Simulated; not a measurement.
# Pd2LuSn, r2SCAN: a self-consistent calculation at fixed positions

Program: an electronic-structure code (development build), plane waves with its own PAW datasets. The cell is a known structure type with other elements put in, at an estimated volume. It was generated, and needn't be a real material.

## Input

Lengths are in Å, energies in eV and positions fractional. Keys for the starting density, mixing and convergence are left out.

```yaml
crystal:
  lattice:
    - [0.0, 3.28094302, 3.28094302]
    - [3.28094302, 0.0, 3.28094302]
    - [3.28094302, 3.28094302, 0.0]
  atoms:
    - { symbol: Pd, position: [0.25, 0.25, 0.25] }
    - { symbol: Pd, position: [0.75, 0.75, 0.75] }
    - { symbol: Lu, position: [0.5, 0.5, 0.5] }
    - { symbol: Sn, position: [0.0, 0.0, 0.0] }
kpoints:
  mp_grid: { grid: [5, 5, 5], shift: [0.0, 0.0, 0.0] }
magnetization:
  spin_polarized: false
scf:
  occupations: { method: gaussian, width: 0.0205 }
  lower_state_search: "off"
hamiltonian:
  pseudopotentials: { kind: paw }
  xc: r2scan
basis:
  ecutwfc: 500
```

## Result

- Free energy: -34757.3320 eV per cell, -8689.3330 eV per atom (its zero depends on the PAW datasets)
- Energy extrapolated to zero smearing: -34757.3310 eV per cell
- Valence electrons: 75
- k-points at the start of the run: 10
- Spin: not polarised

Electrons near each atom are the smooth valence density's integral over a sphere (radii in Å: Pd 1.40, Lu 1.40, Sn 1.40). The spheres may overlap, only waves up to 11 Å⁻¹ are summed, and the values aren't ionic charges.

| Atom | Electrons |
|---|---|
| Pd 1 | 17.49 |
| Pd 2 | 17.49 |
| Lu 3 | 23.01 |
| Sn 4 | 12.38 |

Long-wave Fourier components of the smooth valence density, as its integral over the cell times exp(-iG·r), in electrons:

| h k l | d, Å | Re | Im |
|---|---|---|---|
| 0 0 1 | 3.788 | -9.61 | 0.00 |
| 0 1 0 | 3.788 | -9.61 | 0.00 |
| 1 0 0 | 3.788 | -9.61 | 0.00 |
| 1 1 1 | 3.788 | -9.61 | 0.00 |
| 0 1 1 | 3.281 | 1.84 | 0.00 |
| 1 0 1 | 3.281 | 1.84 | 0.00 |
| 1 1 0 | 3.281 | 1.84 | 0.00 |
| 0 1 -1 | 2.320 | 38.7 | 0.00 |
| 1 0 -1 | 2.320 | 38.7 | 0.00 |
| 1 1 2 | 2.320 | 38.7 | 0.00 |
| 1 2 1 | 2.320 | 38.7 | 0.00 |
| 1 -1 0 | 2.320 | 38.7 | 0.00 |
| 2 1 1 | 2.320 | 38.7 | 0.00 |
| 1 1 -1 | 1.978 | -7.28 | 0.00 |

This state isn't known to be the ground state.
